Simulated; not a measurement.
# La2SO2, a composed functional: a self-consistent calculation at fixed positions

Program: an electronic-structure code (development build), plane waves with its own PAW datasets. The cell is a known structure type with other elements put in, then strained and with its atoms displaced. It was generated, and needn't be a real material.

## Input

Lengths are in Å, energies in eV and positions fractional. Keys for the starting density, mixing and convergence are left out.

```yaml
crystal:
  lattice:
    - [2.010385, 3.48251, 1.3e-05]
    - [-2.010553, 3.482606, 8.6e-05]
    - [-0.000125, 9.9e-05, 6.952187]
  atoms:
    - { symbol: La, position: [0.357177, 0.343417, 0.289231] }
    - { symbol: La, position: [0.641133, 0.699933, 0.7073] }
    - { symbol: S, position: [0.009371, 0.007661, 0.010292] }
    - { symbol: O, position: [0.315322, 0.338514, 0.644542] }
    - { symbol: O, position: [0.664431, 0.670344, 0.361243] }
kpoints:
  mp_grid: { grid: [3, 3, 2], shift: [0, 0, 0] }
magnetization:
  spin_polarized: false
scf:
  occupations: { method: fermi_dirac }
hamiltonian:
  pseudopotentials: { kind: paw }
  xc: { preset: r2scan0, exx: 0.348 }
basis:
  ecutwfc: 500
```

## Result

The hybrid ran on the mesh above. Its free energy and density were then corrected to a 5×5×3 mesh, by adding the change that an r2SCAN run showed between the two meshes.

- Free energy: -14582.7253 eV per cell, -2916.5451 eV per atom (its zero depends on the PAW datasets)
- Valence electrons: 40
- k-points at the start of the run: 10
- Spin: not polarised

Electrons near each atom are the smooth valence density's integral over a sphere (radii in Å: La 1.40, S 1.32, O 0.95). The spheres may overlap, only waves up to 11 Å⁻¹ are summed, and the values aren't ionic charges.

| Atom | Electrons |
|---|---|
| La 1 | 8.20 |
| La 2 | 8.20 |
| S 3 | 5.43 |
| O 4 | 5.79 |
| O 5 | 5.79 |

Long-wave Fourier components of the smooth valence density, as the integral over the cell of the density times exp(-iG·r), in electrons:

| h k l | d, Å | Re | Im |
|---|---|---|---|
| 0 0 1 | 6.952 | -6.36 | -0.27 |
| 1 1 0 | 3.483 | -6.37 | -0.01 |
| 0 1 0 | 3.482 | -6.09 | 0.56 |
| 1 0 0 | 3.482 | -7.56 | -0.54 |
| 0 0 2 | 3.476 | -7.38 | -0.55 |
| 1 1 1 | 3.114 | 8.26 | -1.54 |
| 1 1 -1 | 3.114 | 5.94 | 1.32 |
| 0 1 1 | 3.114 | 5.92 | 0.04 |
| 0 1 -1 | 3.114 | 7.89 | -1.13 |
| 1 0 -1 | 3.114 | 6.93 | -0.32 |
| 1 0 1 | 3.114 | 7.19 | -0.02 |
| 1 1 2 | 2.460 | 8.54 | -0.35 |
| 0 1 2 | 2.460 | 0.24 | -0.43 |
| 1 1 -2 | 2.460 | 0.44 | -1.04 |

This state isn't known to be the ground state.
